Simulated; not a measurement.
# O7Mg2P2, a composed functional: a self-consistent calculation at fixed positions

Program: an electronic-structure code (development build), plane waves with its own PAW datasets. The cell is strained, with displaced atoms. It was generated, and needn't be a real material.

## Input

Lengths are in Å, energies in eV and positions fractional. Keys for the starting density, mixing and convergence are left out.

```yaml
crystal:
  lattice:
    - [3.310127, 4.216081, 0.001232]
    - [3.306832, -4.213499, -0.035589]
    - [1.141801, -0.019017, -4.496588]
  atoms:
    - { symbol: O, position: [0.999189, 0.999273, 0.99962] }
    - { symbol: O, position: [0.386602, 0.078241, 0.28664] }
    - { symbol: O, position: [0.926331, 0.616827, 0.712767] }
    - { symbol: O, position: [0.608533, 0.921918, 0.717937] }
    - { symbol: O, position: [0.077278, 0.384822, 0.292813] }
    - { symbol: Mg, position: [0.304229, 0.696928, 0.492503] }
    - { symbol: Mg, position: [0.697739, 0.304236, 0.510479] }
    - { symbol: P, position: [0.210323, 0.213493, 0.107655] }
    - { symbol: P, position: [0.785569, 0.779722, 0.893721] }
    - { symbol: O, position: [0.410193, 0.400421, 0.778002] }
    - { symbol: O, position: [0.595789, 0.592764, 0.221558] }
kpoints:
  mp_grid: { grid: [4, 4, 4], shift: [0.5, 0.5, 0.0] }
magnetization:
  spin_polarized: false
scf:
  occupations: { method: fermi_dirac }
  lower_state_search: "off"
hamiltonian:
  pseudopotentials: { kind: paw }
  xc: { exchange: r2scan, correlation: pbesol }
basis:
  ecutwfc: 500
```

## Result

- Free energy: -9379.9600 eV per cell, -852.7236 eV per atom (its zero depends on the PAW datasets)
- Energy extrapolated to zero smearing: -9379.9600 eV per cell
- Valence electrons: 72
- k-points at the start of the run: 32
- Spin: not polarised

Electrons near each atom are the smooth valence density's integral over a sphere (radii in Å: O 0.95, Mg 1.40, P 1.39). The spheres may overlap, only waves up to 11 Å⁻¹ are summed, and the values aren't ionic charges.

| Atom | Electrons |
|---|---|
| O 1 | 6.04 |
| O 2 | 5.92 |
| O 3 | 5.95 |
| O 4 | 5.90 |
| O 5 | 5.92 |
| Mg 6 | 9.36 |
| Mg 7 | 9.40 |
| P 8 | 8.16 |
| P 9 | 8.20 |
| O 10 | 5.81 |
| O 11 | 5.83 |

Long-wave Fourier components of the smooth valence density, as its integral over the cell times exp(-iG·r), in electrons:

| h k l | d, Å | Re | Im |
|---|---|---|---|
| 1 0 0 | 5.107 | -6.67 | 0.01 |
| 0 1 0 | 5.093 | -6.54 | -0.09 |
| 0 0 1 | 4.490 | -9.78 | 0.23 |
| 1 -1 0 | 4.215 | 0.68 | -0.48 |
| 0 1 1 | 3.774 | 1.90 | 0.23 |
| 1 0 1 | 3.755 | -0.04 | 0.07 |
| 1 1 0 | 3.203 | 1.19 | -0.18 |
| 1 0 -1 | 3.087 | 15.3 | 0.44 |
| 1 -1 -1 | 3.087 | 20.5 | 0.18 |
| 0 1 -1 | 3.070 | 14.4 | 0.09 |
| 1 -1 1 | 3.060 | 21.8 | -0.45 |
| 1 1 1 | 2.986 | -20.1 | 0.22 |
| 2 -1 0 | 2.576 | 7.19 | 0.23 |
| 1 -2 0 | 2.570 | 7.02 | 0.41 |

This state isn't known to be the ground state.
